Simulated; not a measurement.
# Ti4Si2O8, r2SCAN +U: a self-consistent calculation at fixed positions

Program: an electronic-structure code (development build), plane waves with its own PAW datasets. The cell is a known structure type with other elements put in, at an estimated volume. It was generated, and needn't be a real material.

## Input

Lengths are in Å, energies in eV and positions fractional. Keys for the starting density, mixing and convergence are left out.

```yaml
crystal:
  lattice:
    - [0.0, 4.2050688, 4.2050688]
    - [4.2050688, 0.0, 4.2050688]
    - [4.2050688, 4.2050688, 0.0]
  atoms:
    - { symbol: Ti, position: [0.5, 0.5, 0.5] }
    - { symbol: Ti, position: [0.0, 0.5, 0.5] }
    - { symbol: Ti, position: [0.5, 0.5, 0.0] }
    - { symbol: Ti, position: [0.5, 0.0, 0.5] }
    - { symbol: Si, position: [0.125, 0.125, 0.125] }
    - { symbol: Si, position: [0.875, 0.875, 0.875] }
    - { symbol: O, position: [0.2435, 0.2435, 0.2435] }
    - { symbol: O, position: [0.2305, 0.7565, 0.7565] }
    - { symbol: O, position: [0.2435, 0.2435, 0.7695] }
    - { symbol: O, position: [0.7565, 0.2305, 0.7565] }
    - { symbol: O, position: [0.7695, 0.2435, 0.2435] }
    - { symbol: O, position: [0.7565, 0.7565, 0.7565] }
    - { symbol: O, position: [0.2435, 0.7695, 0.2435] }
    - { symbol: O, position: [0.7565, 0.7565, 0.2305] }
kpoints:
  mp_grid: { grid: [4, 4, 4], shift: [0.0, 0.0, 0.0] }
magnetization:
  spin_polarized: false
scf:
  occupations: { method: fermi_dirac }
  lower_state_search: "off"
hamiltonian:
  pseudopotentials: { kind: paw }
  xc: r2scan
  hubbard:
    projectors: all-electron-ortho-atomic
    sites: [{ species: Ti, l: d, u_eff: 6.89 }]
basis:
  ecutwfc: 500
```

## Result

- Free energy: -15842.7569 eV per cell, -1131.6255 eV per atom (its zero depends on the PAW datasets)
- Energy extrapolated to zero smearing: -15842.7569 eV per cell
- Valence electrons: 104
- k-points at the start of the run: 8
- Spin: not polarised

Electrons near each atom are the smooth valence density's integral over a sphere (radii in Å: Ti 1.40, Si 1.40, O 0.95). The spheres may overlap, only waves up to 11 Å⁻¹ are summed, and the values aren't ionic charges.

| Atom | Electrons |
|---|---|
| Ti 1 | 11.16 |
| Ti 2 | 11.16 |
| Ti 3 | 11.16 |
| Ti 4 | 11.16 |
| Si 5 | 5.73 |
| Si 6 | 5.73 |
| O 7 | 5.89 |
| O 8 | 5.89 |
| O 9 | 5.89 |
| O 10 | 5.89 |
| O 11 | 5.89 |
| O 12 | 5.89 |
| O 13 | 5.89 |
| O 14 | 5.89 |

Eigenvalues of the Hubbard occupation matrices (for one spin):

- Ti 1 3d: 0.04 0.04 0.11 0.11 0.98
- Ti 2 3d: 0.04 0.04 0.11 0.11 0.98
- Ti 3 3d: 0.04 0.04 0.11 0.11 0.98
- Ti 4 3d: 0.04 0.04 0.11 0.11 0.98

Long-wave Fourier components of the smooth valence density, as its integral over the cell times exp(-iG·r), in electrons:

| h k l | d, Å | Re | Im |
|---|---|---|---|
| 0 0 1 | 4.856 | -13.5 | 0.00 |
| 0 1 0 | 4.856 | -13.5 | 0.00 |
| 1 0 0 | 4.856 | -13.5 | 0.00 |
| 1 1 1 | 4.856 | 13.5 | 0.00 |
| 0 1 -1 | 2.973 | 2.54 | 0.00 |
| 1 0 -1 | 2.973 | 2.54 | 0.00 |
| 1 1 2 | 2.973 | -2.54 | 0.00 |
| 1 2 1 | 2.973 | -2.54 | 0.00 |
| 1 -1 0 | 2.973 | 2.54 | 0.00 |
| 2 1 1 | 2.973 | -2.54 | 0.00 |
| 0 1 2 | 2.536 | -13.8 | 0.00 |
| 0 2 1 | 2.536 | -13.8 | 0.00 |
| 1 0 2 | 2.536 | -13.8 | 0.00 |
| 1 1 -1 | 2.536 | 13.8 | 0.00 |

This state isn't known to be the ground state.
